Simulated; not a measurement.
# OCH4, PBE: a self-consistent calculation at fixed positions

Program: an electronic-structure code (development build), plane waves with its own PAW datasets. The system is an isolated atom, molecule or cluster in a periodic box.

## Input

Lengths are in Å, energies in eV and positions fractional. Keys for the starting density, mixing and convergence are left out.

```yaml
crystal:
  lattice:
    - [9.090661, 0.0, 0.0]
    - [0.0, 9.650831, 0.0]
    - [0.0, 0.0, 10.184687]
  atoms:
    - { symbol: O, position: [0.589736503, 0.574558391, 0.567291092], spin: 0.5 }
    - { symbol: C, position: [0.512992758, 0.534309038, 0.448403066], spin: 0.5 }
    - { symbol: H, position: [0.513582559, 0.577363787, 0.636164926] }
    - { symbol: H, position: [0.410263497, 0.570652522, 0.453110486] }
    - { symbol: H, position: [0.566861744, 0.571497488, 0.363835074] }
    - { symbol: H, position: [0.518478819, 0.422636213, 0.447753458] }
kpoints:
  mp_grid: { grid: [1, 1, 1], shift: [0.0, 0.0, 0.0] }
magnetization:
  spin_polarized: true
scf:
  occupations: { method: fermi_dirac, width: 0.0169 }
hamiltonian:
  pseudopotentials: { kind: paw }
  xc: pbe
basis:
  ecutwfc: 420
total_charge: -1
```

## Result

- Free energy: -883.0134 eV per cell, -147.1689 eV per atom (its zero depends on the PAW datasets)
- Energy extrapolated to zero smearing: -883.0123 eV per cell
- Valence electrons: 15
- k-points at the start of the run: 1
- Spin: collinear, with every site's spin moment under 0.01 μB

Electrons near each atom are the smooth valence density's integral over a sphere (radii in Å: O 0.95, C 1.06, H 0.66). The spheres may overlap, only waves up to 11 Å⁻¹ are summed, and the values aren't ionic charges.

| Atom | Electrons |
|---|---|
| O 1 | 5.91 |
| C 2 | 4.85 |
| H 3 | 1.01 |
| H 4 | 1.01 |
| H 5 | 0.93 |
| H 6 | 0.90 |

Long-wave Fourier components of the smooth valence density, as its integral over the cell times exp(-iG·r), in electrons:

| h k l | d, Å | Re | Im |
|---|---|---|---|
| 0 0 1 | 10.185 | -12.0 | 0.67 |
| 0 1 0 | 9.651 | -12.3 | 4.29 |
| 1 0 0 | 9.091 | -12.2 | 3.56 |
| 0 1 1 | 7.005 | 9.75 | -4.08 |
| 0 1 -1 | 7.005 | 11.5 | -3.15 |
| 1 0 1 | 6.782 | 9.35 | -3.44 |
| 1 0 -1 | 6.782 | 11.6 | -2.75 |
| 1 1 0 | 6.617 | 9.24 | -6.72 |
| 1 -1 0 | 6.617 | 12.1 | 0.45 |
| 1 1 1 | 5.549 | -6.34 | 5.35 |
| 1 1 -1 | 5.549 | -9.64 | 6.04 |
| 1 -1 1 | 5.549 | -10.2 | 0.39 |
| 1 -1 -1 | 5.549 | -10.7 | -1.08 |
| 0 0 2 | 5.092 | 7.48 | -1.10 |

This state isn't known to be the ground state.
